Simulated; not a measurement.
# Rh4Se8, r2SCAN: a self-consistent calculation at fixed positions

Program: an electronic-structure code (development build), plane waves with its own PAW datasets. The cell is a known structure type with other elements put in, at an estimated volume. It was generated, and needn't be a real material.

## Input

Lengths are in Å, energies in eV and positions fractional. Keys for the starting density, mixing and convergence are left out.

```yaml
crystal:
  lattice:
    - [5.995345, 0.0, 0.0]
    - [0.0, 5.995345, 0.0]
    - [0.0, 0.0, 5.995345]
  atoms:
    - { symbol: Rh, position: [0.0, 0.0, 0.0] }
    - { symbol: Rh, position: [0.5, 0.0, 0.5] }
    - { symbol: Rh, position: [0.5, 0.5, 0.0] }
    - { symbol: Rh, position: [0.0, 0.5, 0.5] }
    - { symbol: Se, position: [0.38065, 0.38065, 0.38065] }
    - { symbol: Se, position: [0.11935, 0.61935, 0.88065] }
    - { symbol: Se, position: [0.88065, 0.11935, 0.61935] }
    - { symbol: Se, position: [0.61935, 0.88065, 0.11935] }
    - { symbol: Se, position: [0.61935, 0.61935, 0.61935] }
    - { symbol: Se, position: [0.88065, 0.38065, 0.11935] }
    - { symbol: Se, position: [0.11935, 0.88065, 0.38065] }
    - { symbol: Se, position: [0.38065, 0.11935, 0.88065] }
kpoints:
  mp_grid: { grid: [3, 3, 3], shift: [0.0, 0.0, 0.0] }
magnetization:
  spin_polarized: false
scf:
  occupations: { method: fermi_dirac }
  lower_state_search: "off"
hamiltonian:
  pseudopotentials: { kind: paw }
  xc: r2scan
basis:
  ecutwfc: 500
```

## Result

- Free energy: -69491.6322 eV per cell, -5790.9693 eV per atom (its zero depends on the PAW datasets)
- Energy extrapolated to zero smearing: -69491.5203 eV per cell
- Valence electrons: 196
- k-points at the start of the run: 4
- Spin: not polarised

Electrons near each atom are the smooth valence density's integral over a sphere (radii in Å: Rh 1.40, Se 1.40). The spheres may overlap, only waves up to 11 Å⁻¹ are summed, and the values aren't ionic charges.

| Atom | Electrons |
|---|---|
| Rh 1 | 16.50 |
| Rh 2 | 16.50 |
| Rh 3 | 16.50 |
| Rh 4 | 16.50 |
| Se 5 | 15.21 |
| Se 6 | 15.21 |
| Se 7 | 15.21 |
| Se 8 | 15.21 |
| Se 9 | 15.21 |
| Se 10 | 15.21 |
| Se 11 | 15.21 |
| Se 12 | 15.21 |

Long-wave Fourier components of the smooth valence density, as its integral over the cell times exp(-iG·r), in electrons:

| h k l | d, Å | Re | Im |
|---|---|---|---|
| 1 1 1 | 3.461 | 10.9 | 0.00 |
| 1 1 -1 | 3.461 | 10.9 | 0.00 |
| 1 -1 1 | 3.461 | 10.9 | 0.00 |
| 1 -1 -1 | 3.461 | 10.9 | 0.00 |
| 0 0 2 | 2.998 | 49.0 | 0.00 |
| 0 2 0 | 2.998 | 49.0 | 0.00 |
| 2 0 0 | 2.998 | 49.0 | 0.00 |
| 0 2 1 | 2.681 | 54.5 | 0.00 |
| 0 2 -1 | 2.681 | -54.5 | 0.00 |
| 1 0 2 | 2.681 | 54.5 | 0.00 |
| 1 0 -2 | 2.681 | -54.5 | 0.00 |
| 2 1 0 | 2.681 | 54.5 | 0.00 |
| 2 -1 0 | 2.681 | -54.5 | 0.00 |
| 1 1 2 | 2.448 | -37.2 | 0.00 |

This state isn't known to be the ground state.
